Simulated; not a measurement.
# Sm4B4Pd12, PBE: a self-consistent calculation at fixed positions

Program: an electronic-structure code (development build), plane waves with its own PAW datasets. The cell is a slab in vacuum. It was generated, and needn't be a real material.

## Input

Lengths are in Å, energies in eV and positions fractional. Keys for the starting density, mixing and convergence are left out.

```yaml
crystal:
  lattice:
    - [6.010012, 0.0, 0.0]
    - [0.002177, -4.247816, 0.0]
    - [0.0, 0.0, 23.467882]
  atoms:
    - { symbol: Sm, position: [0.39484, 0.970582, 0.096708] }
    - { symbol: Sm, position: [0.88815, 0.952513, 0.227902] }
    - { symbol: Sm, position: [0.332265, 0.993291, 0.351899] }
    - { symbol: Sm, position: [0.86376, 0.969091, 0.482499] }
    - { symbol: B, position: [0.896143, 0.484107, 0.091495] }
    - { symbol: B, position: [0.378992, 0.527172, 0.225946] }
    - { symbol: B, position: [0.865157, 0.538985, 0.360524] }
    - { symbol: B, position: [0.409367, 0.493838, 0.467841] }
    - { symbol: Pd, position: [0.61401, 0.481218, 0.037763] }
    - { symbol: Pd, position: [0.143689, 0.545799, 0.160144] }
    - { symbol: Pd, position: [0.637329, 0.550394, 0.286186] }
    - { symbol: Pd, position: [0.138403, 0.479028, 0.41956] }
    - { symbol: Pd, position: [0.885245, 0.035154, 0.094953] }
    - { symbol: Pd, position: [0.403687, 0.978303, 0.218889] }
    - { symbol: Pd, position: [0.877414, 0.034077, 0.354933] }
    - { symbol: Pd, position: [0.371155, 0.025787, 0.480158] }
    - { symbol: Pd, position: [0.153767, 0.536924, 0.033562] }
    - { symbol: Pd, position: [0.617064, 0.507057, 0.161543] }
    - { symbol: Pd, position: [0.154458, 0.495516, 0.290458] }
    - { symbol: Pd, position: [0.598158, 0.515816, 0.405498] }
kpoints:
  mp_grid: { grid: [3, 4, 1], shift: [0.0, 0.0, 0.0] }
magnetization:
  spin_polarized: false
scf:
  occupations: { method: fermi_dirac }
  lower_state_search: "off"
hamiltonian:
  pseudopotentials: { kind: paw }
  xc: pbe
basis:
  ecutwfc: 420
```

## Result

- Free energy: -117261.8615 eV per cell, -5863.0931 eV per atom (its zero depends on the PAW datasets)
- Energy extrapolated to zero smearing: -117260.1113 eV per cell
- Valence electrons: 292
- k-points at the start of the run: 7
- Spin: not polarised

Electrons near each atom are the smooth valence density's integral over a sphere (radii in Å: Sm 1.40, B 1.15, Pd 1.40). The spheres may overlap, only waves up to 11 Å⁻¹ are summed, and the values aren't ionic charges.

| Atom | Electrons |
|---|---|
| Sm 1 | 13.86 |
| Sm 2 | 13.82 |
| Sm 3 | 13.88 |
| Sm 4 | 13.68 |
| B 5 | 3.20 |
| B 6 | 3.46 |
| B 7 | 3.23 |
| B 8 | 3.29 |
| Pd 9 | 17.30 |
| Pd 10 | 17.54 |
| Pd 11 | 17.55 |
| Pd 12 | 17.66 |
| Pd 13 | 17.50 |
| Pd 14 | 17.64 |
| Pd 15 | 17.57 |
| Pd 16 | 17.45 |
| Pd 17 | 17.28 |
| Pd 18 | 17.52 |
| Pd 19 | 17.55 |
| Pd 20 | 17.88 |

Long-wave Fourier components of the smooth valence density, as its integral over the cell times exp(-iG·r), in electrons:

| h k l | d, Å | Re | Im |
|---|---|---|---|
| 0 0 1 | 23.468 | -7.36 | -182 |
| 0 0 2 | 11.734 | 5.68 | -1.02 |
| 0 0 3 | 7.823 | -6.36 | -61.2 |
| 1 0 0 | 6.010 | -8.41 | -8.51 |
| 0 0 4 | 5.867 | 1.44 | -3.08 |
| 1 0 1 | 5.822 | -3.02 | 9.12 |
| 1 0 -1 | 5.822 | 3.05 | -0.52 |
| 1 0 2 | 5.349 | 2.69 | 0.78 |
| 1 0 -2 | 5.349 | -1.08 | -8.00 |
| 1 0 3 | 4.766 | 10.3 | 1.31 |
| 1 0 -3 | 4.766 | 8.90 | 10.1 |
| 0 0 5 | 4.694 | -5.06 | -32.1 |
| 0 1 0 | 4.248 | -19.8 | 12.0 |
| 1 0 4 | 4.198 | -0.31 | -19.3 |

This state isn't known to be the ground state.
